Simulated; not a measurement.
# Sn4Ni8Ru2, PBE: a self-consistent calculation at fixed positions

Program: an electronic-structure code (development build), plane waves with its own PAW datasets. The cell is a known structure type with other elements put in, then strained and with its atoms displaced. It was generated, and needn't be a real material.

## Input

Lengths are in Å, energies in eV and positions fractional. Keys for the starting density, mixing and convergence are left out.

```yaml
crystal:
  lattice:
    - [-3.495682, 3.721699, 3.638369]
    - [3.480553, -3.703081, 3.60512]
    - [3.534888, 3.742288, -3.620026]
  atoms:
    - { symbol: Sn, position: [0.598057, 0.60366, 0.694035] }
    - { symbol: Sn, position: [0.414481, 0.121386, 0.994038] }
    - { symbol: Sn, position: [0.890298, 0.88016, 0.274357] }
    - { symbol: Sn, position: [0.116826, 0.385957, 0.011715] }
    - { symbol: Ni, position: [0.243406, 0.231981, 0.267575] }
    - { symbol: Ni, position: [0.78926, 0.07086, 0.027654] }
    - { symbol: Ni, position: [0.926775, 0.943885, 0.725881] }
    - { symbol: Ni, position: [0.02975, 0.770696, 0.967151] }
    - { symbol: Ni, position: [0.719067, 0.444667, 0.00413] }
    - { symbol: Ni, position: [0.300819, 0.24785, 0.741281] }
    - { symbol: Ni, position: [0.416872, 0.703854, 0.991175] }
    - { symbol: Ni, position: [0.53491, 0.592073, 0.275331] }
    - { symbol: Ru, position: [0.505103, 0.011002, 0.490873] }
    - { symbol: Ru, position: [0.006145, 0.507949, 0.498613] }
kpoints:
  mp_grid: { grid: [4, 4, 4], shift: [0.0, 0.0, 0.0] }
magnetization:
  spin_polarized: false
scf:
  occupations: { method: fermi_dirac, width: 0.121 }
  lower_state_search: "off"
hamiltonian:
  pseudopotentials: { kind: paw }
  xc: pbe
basis:
  ecutwfc: 420
```

## Result

- Free energy: -82561.7215 eV per cell, -5897.2658 eV per atom (its zero depends on the PAW datasets)
- Energy extrapolated to zero smearing: -82561.3387 eV per cell
- Valence electrons: 232
- k-points at the start of the run: 36
- Spin: not polarised

Electrons near each atom are the smooth valence density's integral over a sphere (radii in Å: Sn 1.40, Ni 1.38, Ru 1.40). The spheres may overlap, only waves up to 11 Å⁻¹ are summed, and the values aren't ionic charges.

| Atom | Electrons |
|---|---|
| Sn 1 | 12.86 |
| Sn 2 | 13.21 |
| Sn 3 | 12.89 |
| Sn 4 | 13.13 |
| Ni 5 | 18.39 |
| Ni 6 | 18.37 |
| Ni 7 | 18.41 |
| Ni 8 | 18.33 |
| Ni 9 | 18.52 |
| Ni 10 | 18.56 |
| Ni 11 | 18.31 |
| Ni 12 | 18.63 |
| Ru 13 | 14.79 |
| Ru 14 | 14.71 |

Long-wave Fourier components of the smooth valence density, as its integral over the cell times exp(-iG·r), in electrons:

| h k l | d, Å | Re | Im |
|---|---|---|---|
| 1 0 0 | 5.211 | -4.86 | -0.06 |
| 0 1 -1 | 5.185 | -1.02 | -7.87 |
| 0 0 1 | 5.139 | 47.0 | -0.76 |
| 1 -1 0 | 5.084 | 44.0 | -0.19 |
| 1 0 -1 | 5.050 | 2.86 | -3.75 |
| 0 1 0 | 5.029 | -0.56 | 0.32 |
| 1 -1 1 | 3.732 | 9.96 | 0.32 |
| 1 1 -1 | 3.622 | 44.6 | 1.52 |
| 1 -1 -1 | 3.507 | -13.8 | -0.96 |
| 1 0 1 | 3.013 | 3.06 | 15.3 |
| 0 1 -2 | 3.007 | -0.26 | 12.3 |
| 2 -1 0 | 2.995 | -2.27 | -17.0 |
| 1 -2 1 | 2.981 | -7.82 | 22.2 |
| 1 1 0 | 2.961 | -9.27 | 8.61 |

This state isn't known to be the ground state.
